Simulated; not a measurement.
# BeF, r2SCAN: a self-consistent calculation at fixed positions

Program: an electronic-structure code (development build), plane waves with its own PAW datasets. The cell is a known structure type with other elements put in, at an estimated volume. It was generated, and needn't be a real material.

## Input

Lengths are in Å, energies in eV and positions fractional. Keys for the starting density, mixing and convergence are left out.

```yaml
crystal:
  lattice:
    - [0.0, 2.122926, 2.122926]
    - [2.122926, 0.0, 2.122926]
    - [2.122926, 2.122926, 0.0]
  atoms:
    - { symbol: Be, position: [0.0, 0.0, 0.0] }
    - { symbol: F, position: [0.25, 0.25, 0.25] }
kpoints:
  mp_grid: { grid: [7, 7, 7], shift: [0.0, 0.0, 0.0] }
magnetization:
  spin_polarized: false
scf:
  occupations: { method: fermi_dirac }
  lower_state_search: "off"
hamiltonian:
  pseudopotentials: { kind: paw }
  xc: r2scan
basis:
  ecutwfc: 500
```

## Result

- Free energy: -902.0173 eV per cell, -451.0086 eV per atom (its zero depends on the PAW datasets)
- Energy extrapolated to zero smearing: -902.0076 eV per cell
- Valence electrons: 9
- k-points at the start of the run: 20
- Spin: not polarised

Electrons near each atom are the smooth valence density's integral over a sphere (radii in Å: Be 1.31, F 0.96). The spheres may overlap, only waves up to 11 Å⁻¹ are summed, and the values aren't ionic charges.

| Atom | Electrons |
|---|---|
| Be 1 | 2.26 |
| F 2 | 6.78 |

Long-wave Fourier components of the smooth valence density, as its integral over the cell times exp(-iG·r), in electrons:

| h k l | d, Å | Re | Im |
|---|---|---|---|
| 0 0 1 | 2.451 | 0.17 | -4.72 |
| 0 1 0 | 2.451 | 0.17 | -4.72 |
| 1 0 0 | 2.451 | 0.17 | -4.72 |
| 1 1 1 | 2.451 | 0.17 | 4.72 |
| 0 1 1 | 2.123 | -4.21 | 0.00 |
| 1 0 1 | 2.123 | -4.21 | 0.00 |
| 1 1 0 | 2.123 | -4.21 | 0.00 |
| 0 1 -1 | 1.501 | 2.63 | 0.00 |
| 1 0 -1 | 1.501 | 2.63 | 0.00 |
| 1 1 2 | 1.501 | 2.63 | 0.00 |
| 1 2 1 | 1.501 | 2.63 | 0.00 |
| 1 -1 0 | 1.501 | 2.63 | 0.00 |
| 2 1 1 | 1.501 | 2.63 | 0.00 |
| 1 1 -1 | 1.280 | -0.06 | -1.93 |

This state isn't known to be the ground state.
